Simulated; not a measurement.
# La2Fe2Ge6, r2SCAN +U: a self-consistent calculation at fixed positions

Program: an electronic-structure code (development build), plane waves with its own PAW datasets. The cell is a slab in vacuum. It was generated, and needn't be a real material.

## Input

Lengths are in Å, energies in eV and positions fractional. Keys for the starting density, mixing and convergence are left out.

```yaml
crystal:
  lattice:
    - [5.869033, 0.0, 0.0]
    - [1.57056, -3.999934, 0.0]
    - [0.0, 0.0, 24.20150126]
  atoms:
    - { symbol: La, position: [0.363871, 0.779378, 0.47351123], spin: 0.0 }
    - { symbol: La, position: [0.644081, 0.694202, 0.64878212], spin: 0.0 }
    - { symbol: Fe, position: [0.852454, 0.634192, 0.42951864], spin: 4.0 }
    - { symbol: Fe, position: [0.188592, 0.451207, 0.59072209], spin: 4.0 }
    - { symbol: Ge, position: [0.212208, 0.421937, 0.38632698], spin: 0.0 }
    - { symbol: Ge, position: [0.575574, 0.218663, 0.53948219], spin: 0.0 }
    - { symbol: Ge, position: [0.668898, 0.12905, 0.44032361], spin: 0.0 }
    - { symbol: Ge, position: [0.017754, 0.009477, 0.60437838], spin: 0.0 }
    - { symbol: Ge, position: [0.517758, 0.74559, 0.35121788], spin: 0.0 }
    - { symbol: Ge, position: [0.863744, 0.57481, 0.52091733], spin: 0.0 }
kpoints:
  mp_grid: { grid: [4, 5, 1], shift: [0.5, 0.5, 0.0] }
magnetization:
  spin_polarized: true
scf:
  occupations: { method: fermi_dirac }
hamiltonian:
  pseudopotentials: { kind: paw }
  xc: r2scan
  hubbard:
    projectors: all-electron-ortho-atomic
    sites: [{ species: Fe, l: d, u_eff: 3.92 }]
efield:
  axis: 3
  dipole_correction: true
basis:
  ecutwfc: 500
```

## Result

- Free energy: -47311.9660 eV per cell, -4731.1966 eV per atom (its zero depends on the PAW datasets)
- Energy extrapolated to zero smearing: -47311.8928 eV per cell
- Valence electrons: 138
- k-points at the start of the run: 10
- Spin: collinear
- Total spin moment of the cell: about 5.5 μB

Electrons near each atom are the smooth valence density's integral over a sphere (radii in Å: La 1.40, Fe 1.40, Ge 1.40). The spheres may overlap, only waves up to 11 Å⁻¹ are summed, and the values aren't ionic charges. The spin moments are the program's own, from other spheres that don't overlap.

| Atom | Electrons | Spin moment, μB |
|---|---|---|
| La 1 | 8.43 | -0.05 |
| La 2 | 8.13 | 0.01 |
| Fe 3 | 16.26 | 2.44 |
| Fe 4 | 15.63 | 2.79 |
| Ge 5 | 12.97 | -0.06 |
| Ge 6 | 13.19 | -0.02 |
| Ge 7 | 13.55 | -0.02 |
| Ge 8 | 13.07 | -0.04 |
| Ge 9 | 12.62 | 0.01 |
| Ge 10 | 13.20 | -0.02 |

Long-wave Fourier components of the smooth valence density, as its integral over the cell times exp(-iG·r), in electrons:

| h k l | d, Å | Re | Im |
|---|---|---|---|
| 0 0 1 | 24.201 | -115 | -3.05 |
| 0 0 2 | 12.101 | 59.6 | 4.01 |
| 0 0 3 | 8.067 | -3.83 | -2.08 |
| 0 0 4 | 6.050 | -27.6 | -1.13 |
| 1 0 0 | 5.463 | -1.77 | 11.9 |
| 1 0 1 | 5.329 | 0.91 | 0.03 |
| 1 0 -1 | 5.329 | -2.72 | -24.5 |
| 1 0 2 | 4.979 | -1.49 | -3.01 |
| 1 0 -2 | 4.979 | 11.4 | 30.4 |
| 0 0 5 | 4.840 | 30.6 | 2.55 |
| 1 0 3 | 4.523 | 10.1 | -5.75 |
| 1 0 -3 | 4.523 | -15.9 | -27.9 |
| 1 0 4 | 4.055 | -24.8 | 19.8 |
| 1 0 -4 | 4.055 | 9.80 | 19.4 |

This state isn't known to be the ground state.
